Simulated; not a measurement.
# CaF5Ti, a composed functional: a self-consistent calculation at fixed positions

Program: an electronic-structure code (development build), plane waves with its own PAW datasets. The cell is a crystal's, with a point defect. It was generated, and needn't be a real material.

## Input

Lengths are in Å, energies in eV and positions fractional. Keys for the starting density, mixing and convergence are left out.

```yaml
crystal:
  lattice:
    - [2.92665, 1.601964, 4.720219]
    - [-2.921155, 1.670406, 4.692656]
    - [-2.864631, -4.898285, -0.005317]
  atoms:
    - { symbol: Ca, position: [0.006042, 0.490934, 0.505129] }
    - { symbol: F, position: [0.941778, 0.249893, 0.708137] }
    - { symbol: F, position: [0.958888, 0.217799, 0.230365] }
    - { symbol: F, position: [0.538157, 0.277519, 0.775238] }
    - { symbol: F, position: [0.051427, 0.763424, 0.761204] }
    - { symbol: F, position: [0.034887, 0.764268, 0.275982] }
    - { symbol: Ti, position: [0.988153, 0.006811, 0.992331] }
kpoints:
  mp_grid: { grid: [4, 4, 4], shift: [0.5, 0.0, 0.5] }
magnetization:
  spin_polarized: false
scf:
  occupations: { method: cold, width: 0.0411 }
  lower_state_search: "off"
hamiltonian:
  pseudopotentials: { kind: paw }
  xc: { exchange: r2scan, correlation: pbe }
basis:
  ecutwfc: 500
```

## Result

- Free energy: -8384.5552 eV per cell, -1197.7936 eV per atom (its zero depends on the PAW datasets)
- Energy extrapolated to zero smearing: -8384.5539 eV per cell
- Valence electrons: 57
- k-points at the start of the run: 32
- Spin: not polarised

Electrons near each atom are the smooth valence density's integral over a sphere (radii in Å: Ca 1.40, F 0.96, Ti 1.40). The spheres may overlap, only waves up to 11 Å⁻¹ are summed, and the values aren't ionic charges.

| Atom | Electrons |
|---|---|
| Ca 1 | 8.67 |
| F 2 | 6.80 |
| F 3 | 6.81 |
| F 4 | 6.79 |
| F 5 | 6.78 |
| F 6 | 6.79 |
| Ti 7 | 11.69 |

Long-wave Fourier components of the smooth valence density, as its integral over the cell times exp(-iG·r), in electrons:

| h k l | d, Å | Re | Im |
|---|---|---|---|
| 0 1 0 | 4.767 | 3.12 | -7.27 |
| 1 1 0 | 4.709 | 14.1 | 6.45 |
| 1 0 -1 | 4.704 | 0.81 | 7.00 |
| 0 0 1 | 4.661 | 1.29 | 7.08 |
| 1 0 0 | 4.145 | 33.6 | 2.34 |
| 0 1 1 | 4.057 | 21.2 | -2.84 |
| 1 1 -1 | 4.037 | 20.6 | -1.14 |
| 1 -1 -1 | 2.923 | 7.24 | 1.68 |
| 0 1 -1 | 2.895 | 7.25 | 1.31 |
| 2 1 -1 | 2.889 | 6.42 | 2.27 |
| 1 2 0 | 2.887 | -2.39 | -3.31 |
| 1 1 1 | 2.876 | 7.66 | 3.68 |
| 1 0 -2 | 2.837 | -3.72 | 1.61 |
| 1 -1 0 | 2.505 | -2.83 | -4.01 |

This state isn't known to be the ground state.
